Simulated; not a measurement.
# TlBr, PBE: a self-consistent calculation at fixed positions

Program: an electronic-structure code (development build), plane waves with its own PAW datasets. The cell matches entry 9008825 of the Crystallography Open Database, at 1.002 times its volume per atom.

## Input

Lengths are in Å, energies in eV and positions fractional. Keys for the starting density, mixing and convergence are left out.

```yaml
crystal:
  lattice:
    - [3.98251568, 0.0, 0.0]
    - [0.0, 3.98251568, 0.0]
    - [0.0, 0.0, 3.98251568]
  atoms:
    - { symbol: Tl, position: [0.0, 0.0, 0.0] }
    - { symbol: Br, position: [0.5, 0.5, 0.5] }
kpoints:
  mp_grid: { grid: [5, 5, 5], shift: [0.0, 0.0, 0.0] }
magnetization:
  spin_polarized: false
scf:
  occupations: { method: fermi_dirac }
hamiltonian:
  pseudopotentials: { kind: paw }
  xc: pbe
basis:
  ecutwfc: 420
```

## Result

- Free energy: -14228.9948 eV per cell, -7114.4974 eV per atom (its zero depends on the PAW datasets)
- Energy extrapolated to zero smearing: -14228.9948 eV per cell
- Valence electrons: 20
- k-points at the start of the run: 10
- Spin: not polarised

Electrons near each atom are the smooth valence density's integral over a sphere (radii in Å: Tl 1.40, Br 1.40). The spheres may overlap, only waves up to 11 Å⁻¹ are summed, and the values aren't ionic charges.

| Atom | Electrons |
|---|---|
| Tl 1 | 11.12 |
| Br 2 | 6.03 |

Long-wave Fourier components of the smooth valence density, as its integral over the cell times exp(-iG·r), in electrons:

| h k l | d, Å | Re | Im |
|---|---|---|---|
| 0 0 1 | 3.982 | 4.46 | 0.00 |
| 0 1 0 | 3.982 | 4.46 | 0.00 |
| 1 0 0 | 3.982 | 4.46 | 0.00 |
| 0 1 1 | 2.816 | 8.98 | 0.00 |
| 0 1 -1 | 2.816 | 8.98 | 0.00 |
| 1 0 1 | 2.816 | 8.98 | 0.00 |
| 1 0 -1 | 2.816 | 8.98 | 0.00 |
| 1 1 0 | 2.816 | 8.98 | 0.00 |
| 1 -1 0 | 2.816 | 8.98 | 0.00 |
| 1 1 1 | 2.299 | 3.55 | 0.00 |
| 1 1 -1 | 2.299 | 3.55 | 0.00 |
| 1 -1 1 | 2.299 | 3.55 | 0.00 |
| 1 -1 -1 | 2.299 | 3.55 | 0.00 |
| 0 0 2 | 1.991 | 4.52 | 0.00 |

This state isn't known to be the ground state.
